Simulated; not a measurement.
# Ga3Ni5, a composed functional: a self-consistent calculation at fixed positions

Program: an electronic-structure code (development build), plane waves with its own PAW datasets. The cell is strained, with displaced atoms. It was generated, and needn't be a real material.

## Input

Lengths are in Å, energies in eV and positions fractional. Keys for the starting density, mixing and convergence are left out.

```yaml
crystal:
  lattice:
    - [3.714199, 3.344313, 0.088828]
    - [3.755137, -3.390185, -0.095655]
    - [0.003418, -0.103497, -3.756344]
  atoms:
    - { symbol: Ga, position: [0.28505, 0.244607, 0.535971] }
    - { symbol: Ga, position: [0.745492, 0.719297, 0.506315] }
    - { symbol: Ga, position: [0.042906, 0.973987, 0.994278] }
    - { symbol: Ni, position: [0.232321, 0.722523, 0.476574] }
    - { symbol: Ni, position: [0.707741, 0.242068, 0.489668] }
    - { symbol: Ni, position: [0.495866, 0.503314, 0.002984] }
    - { symbol: Ni, position: [0.501875, 0.992753, 0.969373] }
    - { symbol: Ni, position: [0.988793, 0.530851, 0.95318] }
kpoints:
  mp_grid: { grid: [4, 4, 5], shift: [0.0, 0.5, 0.0] }
magnetization:
  spin_polarized: false
scf:
  occupations: { method: fermi_dirac }
  lower_state_search: "off"
hamiltonian:
  pseudopotentials: { kind: paw }
  xc: { exchange: { b88: 0.8, pbe: 0.2 }, correlation: vwn5 }
basis:
  ecutwfc: 420
```

## Result

- Free energy: -40861.6042 eV per cell, -5107.7005 eV per atom (its zero depends on the PAW datasets)
- Energy extrapolated to zero smearing: -40861.5380 eV per cell
- Valence electrons: 129
- k-points at the start of the run: 40
- Spin: not polarised

Electrons near each atom are the smooth valence density's integral over a sphere (radii in Å: Ga 1.40, Ni 1.38). The spheres may overlap, only waves up to 11 Å⁻¹ are summed, and the values aren't ionic charges.

| Atom | Electrons |
|---|---|
| Ga 1 | 12.69 |
| Ga 2 | 12.60 |
| Ga 3 | 12.49 |
| Ni 4 | 18.10 |
| Ni 5 | 18.00 |
| Ni 6 | 18.04 |
| Ni 7 | 18.07 |
| Ni 8 | 18.06 |

Long-wave Fourier components of the smooth valence density, as its integral over the cell times exp(-iG·r), in electrons:

| h k l | d, Å | Re | Im |
|---|---|---|---|
| 0 1 0 | 5.029 | -8.61 | 5.60 |
| 1 0 0 | 4.968 | -10.7 | -2.26 |
| 0 0 1 | 3.752 | 4.39 | 6.84 |
| 1 1 0 | 3.735 | 4.00 | 8.87 |
| 1 -1 0 | 3.363 | -14.7 | -12.6 |
| 0 1 1 | 3.070 | 0.87 | 4.80 |
| 1 0 -1 | 3.053 | -1.22 | -3.37 |
| 0 1 -1 | 2.949 | -2.86 | 5.51 |
| 1 0 1 | 2.939 | -0.73 | -0.38 |
| 1 1 1 | 2.649 | -11.3 | -17.9 |
| 1 1 -1 | 2.645 | -11.6 | 3.95 |
| 1 -1 -1 | 2.576 | 3.38 | 1.13 |
| 0 2 0 | 2.514 | 4.19 | -10.6 |
| 2 0 0 | 2.484 | 5.70 | -8.06 |

This state isn't known to be the ground state.
